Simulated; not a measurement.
# Cu2Te4Ga2, r2SCANh: a self-consistent calculation at fixed positions

Program: an electronic-structure code (development build), plane waves with its own PAW datasets. The cell is a known structure type with other elements put in, at an estimated volume. It was generated, and needn't be a real material.

## Input

Lengths are in Å, energies in eV and positions fractional. Keys for the starting density, mixing and convergence are left out.

```yaml
crystal:
  lattice:
    - [0.0, 6.145653, 0.0]
    - [6.145653, 0.0, 0.0]
    - [3.072827, 3.072827, -5.834852]
  atoms:
    - { symbol: Cu, position: [0.0, 0.0, 0.0] }
    - { symbol: Cu, position: [0.75, 0.25, 0.5] }
    - { symbol: Te, position: [0.375, 0.385, 0.75] }
    - { symbol: Te, position: [0.615, 0.125, 0.25] }
    - { symbol: Te, position: [0.875, 0.865, 0.75] }
    - { symbol: Te, position: [0.135, 0.625, 0.25] }
    - { symbol: Ga, position: [0.5, 0.5, 0.0] }
    - { symbol: Ga, position: [0.25, 0.75, 0.5] }
kpoints:
  mp_grid: { grid: [2, 2, 2], shift: [0, 0, 0] }
magnetization:
  spin_polarized: false
scf:
  occupations: { method: fermi_dirac }
hamiltonian:
  pseudopotentials: { kind: paw }
  xc: r2scanh
basis:
  ecutwfc: 500
```

## Result

The hybrid ran on the mesh above. Its free energy and density were then corrected to a 4×4×3 mesh, by adding the change that an r2SCAN run showed between the two meshes.

- Free energy: -48822.3941 eV per cell, -6102.7993 eV per atom (its zero depends on the PAW datasets)
- Valence electrons: 128
- k-points at the start of the run: 4
- Spin: not polarised

Electrons near each atom are the smooth valence density's integral over a sphere (radii in Å: Cu 1.40, Te 1.40, Ga 1.40). The spheres may overlap, only waves up to 11 Å⁻¹ are summed, and the values aren't ionic charges.

| Atom | Electrons |
|---|---|
| Cu 1 | 18.40 |
| Cu 2 | 18.40 |
| Te 3 | 14.29 |
| Te 4 | 14.29 |
| Te 5 | 14.29 |
| Te 6 | 14.29 |
| Ga 7 | 12.10 |
| Ga 8 | 12.10 |

Long-wave Fourier components of the smooth valence density, as its integral over the cell times exp(-iG·r), in electrons:

| h k l | d, Å | Re | Im |
|---|---|---|---|
| 0 1 0 | 5.438 | 4.90 | -4.90 |
| 0 1 1 | 5.438 | 4.90 | 4.90 |
| 1 0 0 | 5.438 | 4.90 | 4.90 |
| 1 0 1 | 5.438 | 4.90 | -4.90 |
| 1 -1 1 | 3.485 | 50.5 | 42.3 |
| 1 -1 -1 | 3.485 | 50.5 | -42.3 |
| 1 1 0 | 3.485 | 50.5 | 42.3 |
| 1 1 2 | 3.485 | 50.5 | -42.3 |
| 0 1 2 | 3.287 | 6.67 | -6.67 |
| 0 1 -1 | 3.287 | 6.67 | 6.67 |
| 1 0 2 | 3.287 | 6.67 | 6.67 |
| 1 0 -1 | 3.287 | 6.67 | -6.67 |
| 0 2 1 | 3.073 | 9.65 | 0.00 |
| 2 0 1 | 3.073 | 9.65 | 0.00 |

This state isn't known to be the ground state.
